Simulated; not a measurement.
# Se4Cm2, PBE: a self-consistent calculation at fixed positions

Program: an electronic-structure code (development build), plane waves with its own PAW datasets. The cell is a known structure type with other elements put in, then strained and with its atoms displaced. It was generated, and needn't be a real material.

## Input

Lengths are in Å, energies in eV and positions fractional. Keys for the starting density, mixing and convergence are left out.

```yaml
crystal:
  lattice:
    - [4.10411, 0.037045, -0.012305]
    - [0.037045, 4.033152, 0.052067]
    - [-0.025106, 0.106229, 8.232413]
  atoms:
    - { symbol: Se, position: [0.988355, 0.985243, 0.004686] }
    - { symbol: Se, position: [0.49045, 0.494207, 0.000784] }
    - { symbol: Se, position: [0.528442, 0.987381, 0.626879] }
    - { symbol: Se, position: [0.983584, 0.482658, 0.373611] }
    - { symbol: Cm, position: [0.530692, 0.010806, 0.24887] }
    - { symbol: Cm, position: [0.013904, 0.472967, 0.748414] }
kpoints:
  mp_grid: { grid: [5, 5, 3], shift: [0.5, 0.0, 0.5] }
magnetization:
  spin_polarized: false
scf:
  occupations: { method: fermi_dirac }
  lower_state_search: "off"
hamiltonian:
  pseudopotentials: { kind: paw }
  xc: pbe
basis:
  ecutwfc: 420
```

## Result

- Free energy: -54264.1427 eV per cell, -9044.0238 eV per atom (its zero depends on the PAW datasets)
- Energy extrapolated to zero smearing: -54263.5332 eV per cell
- Valence electrons: 100
- k-points at the start of the run: 38
- Spin: not polarised

Electrons near each atom are the smooth valence density's integral over a sphere (radii in Å: Se 1.40, Cm 1.40). The spheres may overlap, only waves up to 11 Å⁻¹ are summed, and the values aren't ionic charges.

| Atom | Electrons |
|---|---|
| Se 1 | 15.07 |
| Se 2 | 15.07 |
| Se 3 | 14.99 |
| Se 4 | 15.01 |
| Cm 5 | 15.51 |
| Cm 6 | 15.48 |

Long-wave Fourier components of the smooth valence density, as its integral over the cell times exp(-iG·r), in electrons:

| h k l | d, Å | Re | Im |
|---|---|---|---|
| 0 0 1 | 8.230 | 8.93 | -0.49 |
| 0 0 2 | 4.115 | 0.07 | -1.31 |
| 1 0 0 | 4.104 | 0.30 | 5.10 |
| 0 1 0 | 4.032 | 0.15 | -2.61 |
| 1 0 -1 | 3.682 | -2.93 | -7.39 |
| 1 0 1 | 3.663 | 2.26 | 2.90 |
| 0 1 1 | 3.658 | -0.30 | -4.73 |
| 0 1 -1 | 3.584 | 0.61 | 6.39 |
| 0 1 2 | 2.918 | 1.80 | -19.1 |
| 1 0 -2 | 2.915 | -0.98 | -21.6 |
| 1 1 0 | 2.903 | -18.1 | 3.25 |
| 1 0 2 | 2.897 | 0.76 | 19.7 |
| 1 -1 0 | 2.850 | -17.4 | 6.25 |
| 0 1 -2 | 2.843 | -2.22 | 24.2 |

This state isn't known to be the ground state.
